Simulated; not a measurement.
# MnO2H2, a composed functional: a self-consistent calculation at fixed positions

Program: an electronic-structure code (development build), plane waves with its own PAW datasets. The cell matches entry 1548809 of the Crystallography Open Database, at 0.967 times its volume per atom.

## Input

Lengths are in Å, energies in eV and positions fractional. Keys for the starting density, mixing and convergence are left out.

```yaml
crystal:
  lattice:
    - [3.21326701, 0.0, 0.0]
    - [-1.60663351, 2.78276833, 0.0]
    - [0.0, 0.0, 4.42936499]
  atoms:
    - { symbol: Mn, position: [0.0, 0.0, 0.0] }
    - { symbol: O, position: [0.3333, 0.6667, 0.226] }
    - { symbol: O, position: [0.6667, 0.3333, 0.774] }
    - { symbol: H, position: [0.3333, 0.6667, 0.446] }
    - { symbol: H, position: [0.6667, 0.3333, 0.554] }
kpoints:
  mp_grid: { grid: [4, 4, 3], shift: [0, 0, 0] }
magnetization:
  spin_polarized: false
scf:
  occupations: { method: fermi_dirac }
hamiltonian:
  pseudopotentials: { kind: paw }
  xc:
    exchange: pbe
    correlation: pbe
    exx: { coeff: 0.473, omega: 0.167 }
basis:
  ecutwfc: 420
```

## Result

The hybrid ran on the mesh above. Its free energy and density were then corrected to a 6×6×4 mesh, by adding the change that a PBE run showed between the two meshes.

- Free energy: -5061.4086 eV per cell, -1012.2817 eV per atom (its zero depends on the PAW datasets)
- Valence electrons: 29
- k-points at the start of the run: 17
- Spin: not polarised

Electrons near each atom are the smooth valence density's integral over a sphere (radii in Å: Mn 1.40, O 0.95, H 0.66). The spheres may overlap, only waves up to 11 Å⁻¹ are summed, and the values aren't ionic charges.

| Atom | Electrons |
|---|---|
| Mn 1 | 14.52 |
| O 2 | 5.92 |
| O 3 | 5.92 |
| H 4 | 1.04 |
| H 5 | 1.04 |

Long-wave Fourier components of the smooth valence density, as its integral over the cell times exp(-iG·r), in electrons:

| h k l | d, Å | Re | Im |
|---|---|---|---|
| 0 0 1 | 4.429 | 12.7 | 0.00 |
| 1 -1 0 | 2.783 | 5.18 | 0.00 |
| 0 1 0 | 2.783 | 5.16 | 0.00 |
| 1 0 0 | 2.783 | 5.16 | 0.00 |
| 1 -1 1 | 2.356 | 15.3 | 0.00 |
| 1 -1 -1 | 2.356 | 1.96 | 0.00 |
| 0 1 1 | 2.356 | 15.2 | 0.00 |
| 0 1 -1 | 2.356 | 2.00 | 0.00 |
| 1 0 1 | 2.356 | 2.00 | 0.00 |
| 1 0 -1 | 2.356 | 15.2 | 0.00 |
| 0 0 2 | 2.215 | 2.07 | 0.00 |
| 1 -1 2 | 1.733 | 9.48 | 0.00 |
| 1 -1 -2 | 1.733 | 7.57 | 0.00 |
| 0 1 2 | 1.733 | 9.31 | 0.00 |

A later search on this cell and these settings reached a state 22 meV per atom lower, so the state above isn't the ground state.
